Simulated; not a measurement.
# Nb4Hf6Ga6, r2SCAN: a self-consistent calculation at fixed positions

Program: an electronic-structure code (development build), plane waves with its own PAW datasets. The cell is strained, with displaced atoms. It was generated, and needn't be a real material.

## Input

Lengths are in Å, energies in eV and positions fractional. Keys for the starting density, mixing and convergence are left out.

```yaml
crystal:
  lattice:
    - [4.049464, 6.930368, -0.014812]
    - [-4.054824, 6.933463, -0.001235]
    - [-0.009387, -0.006405, 5.584667]
  atoms:
    - { symbol: Nb, position: [0.343239, 0.337204, 0.023992] }
    - { symbol: Nb, position: [0.666286, 0.673866, 0.480682] }
    - { symbol: Nb, position: [0.644453, 0.69009, 0.000785] }
    - { symbol: Nb, position: [0.329784, 0.33273, 0.502596] }
    - { symbol: Hf, position: [0.221517, 0.771559, 0.235083] }
    - { symbol: Hf, position: [0.255271, 0.988507, 0.758969] }
    - { symbol: Hf, position: [0.986193, 0.251029, 0.288324] }
    - { symbol: Hf, position: [0.748264, 0.242754, 0.763293] }
    - { symbol: Hf, position: [0.744571, 0.010432, 0.259162] }
    - { symbol: Hf, position: [0.999104, 0.764369, 0.730609] }
    - { symbol: Ga, position: [0.621588, 0.367525, 0.256656] }
    - { symbol: Ga, position: [0.609171, 0.004232, 0.767619] }
    - { symbol: Ga, position: [0.996279, 0.623933, 0.257774] }
    - { symbol: Ga, position: [0.38583, 0.613943, 0.732656] }
    - { symbol: Ga, position: [0.412075, 0.975119, 0.246086] }
    - { symbol: Ga, position: [0.012879, 0.376244, 0.783985] }
kpoints:
  mp_grid: { grid: [3, 3, 3], shift: [0.5, 0.0, 0.5] }
magnetization:
  spin_polarized: false
scf:
  occupations: { method: fermi_dirac }
  lower_state_search: "off"
hamiltonian:
  pseudopotentials: { kind: paw }
  xc: r2scan
basis:
  ecutwfc: 500
```

## Result

- Free energy: -135400.8329 eV per cell, -8462.5521 eV per atom (its zero depends on the PAW datasets)
- Energy extrapolated to zero smearing: -135400.6982 eV per cell
- Valence electrons: 286
- k-points at the start of the run: 14
- Spin: not polarised

Electrons near each atom are the smooth valence density's integral over a sphere (radii in Å: Nb 1.40, Hf 1.40, Ga 1.40). The spheres may overlap, only waves up to 11 Å⁻¹ are summed, and the values aren't ionic charges.

| Atom | Electrons |
|---|---|
| Nb 1 | 11.22 |
| Nb 2 | 11.26 |
| Nb 3 | 11.29 |
| Nb 4 | 11.20 |
| Hf 5 | 23.84 |
| Hf 6 | 23.83 |
| Hf 7 | 23.81 |
| Hf 8 | 23.82 |
| Hf 9 | 23.90 |
| Hf 10 | 23.81 |
| Ga 11 | 12.47 |
| Ga 12 | 12.43 |
| Ga 13 | 12.37 |
| Ga 14 | 12.36 |
| Ga 15 | 12.46 |
| Ga 16 | 12.25 |

Long-wave Fourier components of the smooth valence density, as its integral over the cell times exp(-iG·r), in electrons:

| h k l | d, Å | Re | Im |
|---|---|---|---|
| 0 1 0 | 6.999 | 22.5 | 1.54 |
| 1 0 0 | 6.994 | 12.2 | 2.97 |
| 1 1 0 | 6.932 | 18.4 | 4.39 |
| 0 0 1 | 5.585 | -2.53 | -2.63 |
| 1 0 -1 | 4.373 | -12.4 | -0.54 |
| 0 1 1 | 4.369 | 1.66 | 1.84 |
| 0 1 -1 | 4.362 | 2.71 | 0.40 |
| 1 0 1 | 4.356 | -1.88 | -4.11 |
| 1 1 -1 | 4.354 | -1.35 | -2.10 |
| 1 1 1 | 4.344 | 1.78 | 0.41 |
| 1 -1 0 | 4.052 | -39.8 | -0.10 |
| 1 2 0 | 4.016 | -24.5 | -3.09 |
| 2 1 0 | 4.013 | -24.7 | 0.86 |
| 0 2 0 | 3.499 | -35.5 | 11.9 |

This state isn't known to be the ground state.
